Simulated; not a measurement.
# K4Bi2Ag2, r2SCAN0: a self-consistent calculation at fixed positions

Program: an electronic-structure code (development build), plane waves with its own PAW datasets. The cell is a crystal's, with a point defect. It was generated, and needn't be a real material.

## Input

Lengths are in Å, energies in eV and positions fractional. Keys for the starting density, mixing and convergence are left out.

```yaml
crystal:
  lattice:
    - [5.315202, 4.214046, -0.008965]
    - [5.280573, -4.170408, 0.006935]
    - [0.001217, 0.012011, -6.341096]
  atoms:
    - { symbol: K, position: [0.221717, 0.776416, 0.706827] }
    - { symbol: Bi, position: [0.754704, 0.245533, 0.2555] }
    - { symbol: Ag, position: [0.485491, 0.512482, 0.994266] }
    - { symbol: Ag, position: [0.518118, 0.485305, 0.480135] }
    - { symbol: K, position: [0.67525, 0.967998, 0.744618] }
    - { symbol: K, position: [0.310567, 0.033276, 0.26288] }
    - { symbol: K, position: [0.949982, 0.691203, 0.269927] }
    - { symbol: Bi, position: [0.038166, 0.316414, 0.763778] }
kpoints:
  mp_grid: { grid: [2, 2, 2], shift: [0, 0, 0] }
magnetization:
  spin_polarized: false
scf:
  occupations: { method: fermi_dirac }
hamiltonian:
  pseudopotentials: { kind: paw }
  xc: r2scan0
basis:
  ecutwfc: 500
```

## Result

The hybrid ran on the mesh above. Its free energy and density were then corrected to a 3×3×3 mesh, by adding the change that an r2SCAN run showed between the two meshes.

- Free energy: -46192.4201 eV per cell, -5774.0525 eV per atom (its zero depends on the PAW datasets)
- Valence electrons: 104
- k-points at the start of the run: 8
- Spin: not polarised

Electrons near each atom are the smooth valence density's integral over a sphere (radii in Å: K 1.40, Bi 1.40, Ag 1.40). The spheres may overlap, only waves up to 11 Å⁻¹ are summed, and the values aren't ionic charges.

| Atom | Electrons |
|---|---|
| K 1 | 7.92 |
| Bi 2 | 12.99 |
| Ag 3 | 17.99 |
| Ag 4 | 18.15 |
| K 5 | 7.82 |
| K 6 | 7.83 |
| K 7 | 7.83 |
| Bi 8 | 12.76 |

Long-wave Fourier components of the smooth valence density, as the integral over the cell of the density times exp(-iG·r), in electrons:

| h k l | d, Å | Re | Im |
|---|---|---|---|
| 1 0 0 | 6.601 | -19.2 | 4.80 |
| 0 1 0 | 6.548 | -26.1 | -10.7 |
| 0 0 1 | 6.341 | -2.99 | -1.72 |
| 1 1 0 | 5.298 | 32.0 | -4.50 |
| 1 0 1 | 4.580 | 10.4 | 4.13 |
| 1 0 -1 | 4.566 | -10.4 | -8.25 |
| 0 1 -1 | 4.562 | 2.80 | -0.14 |
| 0 1 1 | 4.549 | -5.35 | -0.25 |
| 1 -1 0 | 4.192 | 8.54 | 2.03 |
| 1 1 1 | 4.066 | 1.30 | -9.05 |
| 1 1 -1 | 4.065 | -4.35 | 7.88 |
| 1 -1 1 | 3.503 | -21.7 | 8.53 |
| 1 -1 -1 | 3.491 | 25.5 | 6.44 |
| 2 0 0 | 3.301 | 17.6 | -3.33 |

This state isn't known to be the ground state.
